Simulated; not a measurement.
# CF2H, a composed functional: a self-consistent calculation at fixed positions

Program: an electronic-structure code (development build), plane waves with its own PAW datasets. The system is an isolated atom, molecule or cluster in a periodic box.

## Input

Lengths are in Å, energies in eV and positions fractional. Keys for the starting density, mixing and convergence are left out.

```yaml
crystal:
  lattice:
    - [10.981792, 0.0, 0.0]
    - [0.0, 10.069968, 0.0]
    - [0.0, 0.0, 10.404562]
  atoms:
    - { symbol: C, position: [0.483230716, 0.524856509, 0.465352001], spin: 1.0 }
    - { symbol: F, position: [0.595318539, 0.51676116, 0.523888528], spin: 0.0 }
    - { symbol: H, position: [0.456954571, 0.430369261, 0.439937243], spin: 0.0 }
    - { symbol: F, position: [0.404681461, 0.569630739, 0.560062757], spin: 0.0 }
kpoints:
  mp_grid: { grid: [1, 1, 1], shift: [0, 0, 0] }
magnetization:
  spin_polarized: true
scf:
  occupations: { method: fermi_dirac }
hamiltonian:
  pseudopotentials: { kind: paw }
  xc: { exchange: pbesol, correlation: pbesol, exx: { coeff: 0.372 } }
basis:
  ecutwfc: 420
```

## Result

- Free energy: -1868.8130 eV per cell, -467.2032 eV per atom (its zero depends on the PAW datasets)
- Valence electrons: 19
- k-points at the start of the run: 1
- Spin: collinear
- Total spin moment of the cell: about 1.0 μB

Electrons near each atom are the smooth valence density's integral over a sphere (radii in Å: C 1.06, F 0.96, H 0.66). The spheres may overlap, only waves up to 11 Å⁻¹ are summed, and the values aren't ionic charges. The spin moments are the program's own, from other spheres that don't overlap.

| Atom | Electrons | Spin moment, μB |
|---|---|---|
| C 1 | 4.72 | 0.16 |
| F 2 | 6.84 | 0.07 |
| H 3 | 0.96 | 0.02 |
| F 4 | 6.83 | 0.07 |

Long-wave Fourier components of the smooth valence density, as its integral over the cell times exp(-iG·r), in electrons:

| h k l | d, Å | Re | Im |
|---|---|---|---|
| 1 0 0 | 10.982 | -16.0 | -0.61 |
| 0 0 1 | 10.405 | -17.7 | 2.51 |
| 0 1 0 | 10.070 | -17.6 | 3.91 |
| 1 0 1 | 7.553 | 15.6 | -1.54 |
| 1 0 -1 | 7.553 | 14.2 | 2.20 |
| 1 1 0 | 7.422 | 16.0 | -2.97 |
| 1 -1 0 | 7.422 | 13.6 | 3.41 |
| 0 1 1 | 7.236 | 15.2 | -5.85 |
| 0 1 -1 | 7.236 | 17.6 | -1.33 |
| 1 1 1 | 6.042 | -14.5 | 5.17 |
| 1 1 -1 | 6.042 | -15.3 | 0.72 |
| 1 -1 1 | 6.042 | -14.2 | -1.78 |
| 1 -1 -1 | 6.042 | -11.2 | -4.04 |
| 2 0 0 | 5.491 | 8.51 | 1.07 |

This state isn't known to be the ground state.
